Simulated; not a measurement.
# Se7Nb4Na4, PBE: a self-consistent calculation at fixed positions

Program: an electronic-structure code (development build), plane waves with its own PAW datasets. The cell is a crystal's, with a point defect. It was generated, and needn't be a real material.

## Input

Lengths are in Å, energies in eV and positions fractional. Keys for the starting density, mixing and convergence are left out.

```yaml
crystal:
  lattice:
    - [5.078144, 2.933099, 0.001556]
    - [-1.692974, 2.933548, -0.000501]
    - [1.697131, 2.933393, 14.96982]
  atoms:
    - { symbol: Se, position: [0.106028, 0.463057, 0.134014] }
    - { symbol: Se, position: [0.561569, 0.968424, 0.135836] }
    - { symbol: Se, position: [0.046881, 0.646324, 0.646003] }
    - { symbol: Se, position: [0.526443, 0.186288, 0.648592] }
    - { symbol: Se, position: [0.496572, 0.771743, 0.359323] }
    - { symbol: Se, position: [0.366457, 0.028415, 0.854973] }
    - { symbol: Se, position: [0.881159, 0.465159, 0.867639] }
    - { symbol: Nb, position: [0.356524, 0.410456, 0.247654] }
    - { symbol: Nb, position: [0.883814, 0.889724, 0.253625] }
    - { symbol: Nb, position: [0.165069, 0.095002, 0.747488] }
    - { symbol: Nb, position: [0.58667, 0.560382, 0.758287] }
    - { symbol: Na, position: [0.979586, 0.986413, 0.001138] }
    - { symbol: Na, position: [0.500921, 0.531158, 0.008022] }
    - { symbol: Na, position: [0.218776, 0.279474, 0.493019] }
    - { symbol: Na, position: [0.795157, 0.760052, 0.501286] }
kpoints:
  mp_grid: { grid: [3, 5, 2], shift: [0.0, 0.0, 0.5] }
magnetization:
  spin_polarized: false
scf:
  occupations: { method: fermi_dirac }
  lower_state_search: "off"
hamiltonian:
  pseudopotentials: { kind: paw }
  xc: pbe
basis:
  ecutwfc: 420
```

## Result

- Free energy: -62446.4871 eV per cell, -4163.0991 eV per atom (its zero depends on the PAW datasets)
- Energy extrapolated to zero smearing: -62446.4453 eV per cell
- Valence electrons: 200
- k-points at the start of the run: 15
- Spin: not polarised

Electrons near each atom are the smooth valence density's integral over a sphere (radii in Å: Se 1.40, Nb 1.40, Na 1.40). The spheres may overlap, only waves up to 11 Å⁻¹ are summed, and the values aren't ionic charges.

| Atom | Electrons |
|---|---|
| Se 1 | 15.31 |
| Se 2 | 15.29 |
| Se 3 | 15.31 |
| Se 4 | 15.56 |
| Se 5 | 15.26 |
| Se 6 | 15.72 |
| Se 7 | 15.19 |
| Nb 8 | 11.47 |
| Nb 9 | 11.18 |
| Nb 10 | 11.92 |
| Nb 11 | 11.76 |
| Na 12 | 8.44 |
| Na 13 | 8.47 |
| Na 14 | 8.34 |
| Na 15 | 8.28 |

Long-wave Fourier components of the smooth valence density, as the integral over the cell of the density times exp(-iG·r), in electrons:

| h k l | d, Å | Re | Im |
|---|---|---|---|
| 0 0 1 | 14.969 | 12.5 | 12.6 |
| 0 0 2 | 7.485 | -32.8 | -13.6 |
| 1 0 1 | 5.756 | 6.27 | 8.00 |
| 1 0 0 | 5.754 | -14.3 | -10.5 |
| 1 0 2 | 5.057 | 6.31 | -1.96 |
| 1 0 -1 | 5.055 | 2.52 | -6.97 |
| 0 0 3 | 4.990 | -9.27 | -0.51 |
| 1 0 3 | 4.191 | -17.3 | 17.9 |
| 1 0 -2 | 4.189 | 14.6 | 16.7 |
| 0 0 4 | 3.742 | -17.8 | 4.16 |
| 1 0 4 | 3.456 | 14.1 | 8.57 |
| 1 0 -3 | 3.455 | -4.89 | -10.3 |
| 0 1 0 | 3.366 | -2.95 | 6.41 |
| 0 1 1 | 3.365 | 15.6 | -10.4 |

This state isn't known to be the ground state.
